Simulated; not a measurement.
# Co2O4, PBE +U: a self-consistent calculation at fixed positions

Program: an electronic-structure code (development build), plane waves with its own PAW datasets. The cell is a known structure type with other elements put in, at an estimated volume. It was generated, and needn't be a real material.

## Input

Lengths are in Å, energies in eV and positions fractional. Keys for the starting density, mixing and convergence are left out.

```yaml
crystal:
  lattice:
    - [4.54356626, 0.0, 0.0]
    - [0.0, 4.54356626, 0.0]
    - [0.0, 0.0, 2.9867209]
  atoms:
    - { symbol: Co, position: [0.0, 0.0, 0.0], spin: 5.0 }
    - { symbol: Co, position: [0.5, 0.5, 0.5], spin: 5.0 }
    - { symbol: O, position: [0.304, 0.304, 0.0] }
    - { symbol: O, position: [0.696, 0.696, 0.0] }
    - { symbol: O, position: [0.804, 0.196, 0.5] }
    - { symbol: O, position: [0.196, 0.804, 0.5] }
kpoints:
  mp_grid: { grid: [4, 4, 6], shift: [0.5, 0.5, 0.5] }
magnetization:
  spin_polarized: true
scf:
  occupations: { method: fermi_dirac, width: 0.0648 }
hamiltonian:
  pseudopotentials: { kind: paw }
  xc: pbe
  hubbard:
    projectors: all-electron-ortho-atomic
    sites: [{ species: Co, l: d, u_eff: 5.14 }]
basis:
  ecutwfc: 420
```

## Result

- Free energy: -12510.5123 eV per cell, -2085.0854 eV per atom (its zero depends on the PAW datasets)
- Energy extrapolated to zero smearing: -12510.4733 eV per cell
- Valence electrons: 58
- k-points at the start of the run: 48 (the crystal's symmetry wasn't imposed)
- Spin: collinear
- Total spin moment of the cell: about 2.0 μB

Electrons near each atom are the smooth valence density's integral over a sphere (radii in Å: Co 1.39, O 0.95). The spheres may overlap, only waves up to 11 Å⁻¹ are summed, and the values aren't ionic charges. The spin moments are the program's own, from other spheres that don't overlap.

| Atom | Electrons | Spin moment, μB |
|---|---|---|
| Co 1 | 17.25 | 1.87 |
| Co 2 | 17.25 | 1.87 |
| O 3 | 5.55 | -0.47 |
| O 4 | 5.55 | -0.47 |
| O 5 | 5.55 | -0.47 |
| O 6 | 5.55 | -0.47 |

Long-wave Fourier components of the smooth valence density, as the integral over the cell of the density times exp(-iG·r), in electrons:

| h k l | d, Å | Re | Im |
|---|---|---|---|
| 1 1 0 | 3.213 | 27.4 | 0.00 |
| 1 -1 0 | 3.213 | 27.4 | 0.00 |
| 0 1 1 | 2.496 | 17.2 | 0.00 |
| 0 1 -1 | 2.496 | 17.2 | 0.00 |
| 1 0 1 | 2.496 | 17.2 | 0.00 |
| 1 0 -1 | 2.496 | 17.2 | 0.00 |
| 0 2 0 | 2.272 | 10.3 | 0.00 |
| 2 0 0 | 2.272 | 10.3 | 0.00 |
| 1 1 1 | 2.188 | -11.8 | 0.00 |
| 1 1 -1 | 2.188 | -11.8 | 0.00 |
| 1 -1 1 | 2.188 | 11.8 | 0.00 |
| 1 -1 -1 | 2.188 | 11.8 | 0.00 |
| 1 2 0 | 2.032 | 7.20 | 0.00 |
| 1 -2 0 | 2.032 | -7.20 | 0.00 |

This state isn't known to be the ground state.
